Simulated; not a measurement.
# Cu2Sn2, r2SCAN: a self-consistent calculation at fixed positions

Program: an electronic-structure code (development build), plane waves with its own PAW datasets. The cell matches entry 9008892 of the Crystallography Open Database, at 1.032 times its volume per atom.

## Input

Lengths are in Å, energies in eV and positions fractional. Keys for the starting density, mixing and convergence are left out.

```yaml
crystal:
  lattice:
    - [4.234895, 0.0, 0.0]
    - [-2.117448, 3.66753, 0.0]
    - [0.0, 0.0, 5.140495]
  atoms:
    - { symbol: Cu, position: [0.0, 0.0, 0.0] }
    - { symbol: Cu, position: [0.0, 0.0, 0.5] }
    - { symbol: Sn, position: [0.33333, 0.66667, 0.25] }
    - { symbol: Sn, position: [0.66666, 0.33333, 0.75] }
kpoints:
  mp_grid: { grid: [5, 5, 4], shift: [0.0, 0.0, 0.5] }
magnetization:
  spin_polarized: false
scf:
  occupations: { method: fermi_dirac }
  lower_state_search: "off"
hamiltonian:
  pseudopotentials: { kind: paw }
  xc: r2scan
basis:
  ecutwfc: 500
```

## Result

- Free energy: -25339.6940 eV per cell, -6334.9235 eV per atom (its zero depends on the PAW datasets)
- Energy extrapolated to zero smearing: -25339.6752 eV per cell
- Valence electrons: 66
- k-points at the start of the run: 10
- Spin: not polarised

Electrons near each atom are the smooth valence density's integral over a sphere (radii in Å: Cu 1.40, Sn 1.40). The spheres may overlap, only waves up to 11 Å⁻¹ are summed, and the values aren't ionic charges.

| Atom | Electrons |
|---|---|
| Cu 1 | 18.66 |
| Cu 2 | 18.66 |
| Sn 3 | 12.13 |
| Sn 4 | 12.13 |

Long-wave Fourier components of the smooth valence density, as its integral over the cell times exp(-iG·r), in electrons:

| h k l | d, Å | Re | Im |
|---|---|---|---|
| 0 1 0 | 3.667 | 22.1 | 0.00 |
| 1 0 0 | 3.667 | 22.1 | 0.00 |
| 1 -1 0 | 3.667 | 22.1 | 0.00 |
| 0 1 1 | 2.986 | 14.0 | 0.00 |
| 0 1 -1 | 2.986 | -14.0 | 0.00 |
| 1 0 1 | 2.986 | -14.0 | 0.00 |
| 1 0 -1 | 2.986 | 14.0 | 0.00 |
| 1 -1 1 | 2.986 | 14.0 | 0.00 |
| 1 -1 -1 | 2.986 | -14.0 | 0.00 |
| 0 0 2 | 2.570 | 12.8 | 0.00 |
| 1 -2 0 | 2.117 | 34.9 | 0.00 |
| 1 1 0 | 2.117 | 34.9 | 0.00 |
| 2 -1 0 | 2.117 | 34.9 | 0.00 |
| 0 1 2 | 2.105 | 29.2 | 0.00 |

This state isn't known to be the ground state.
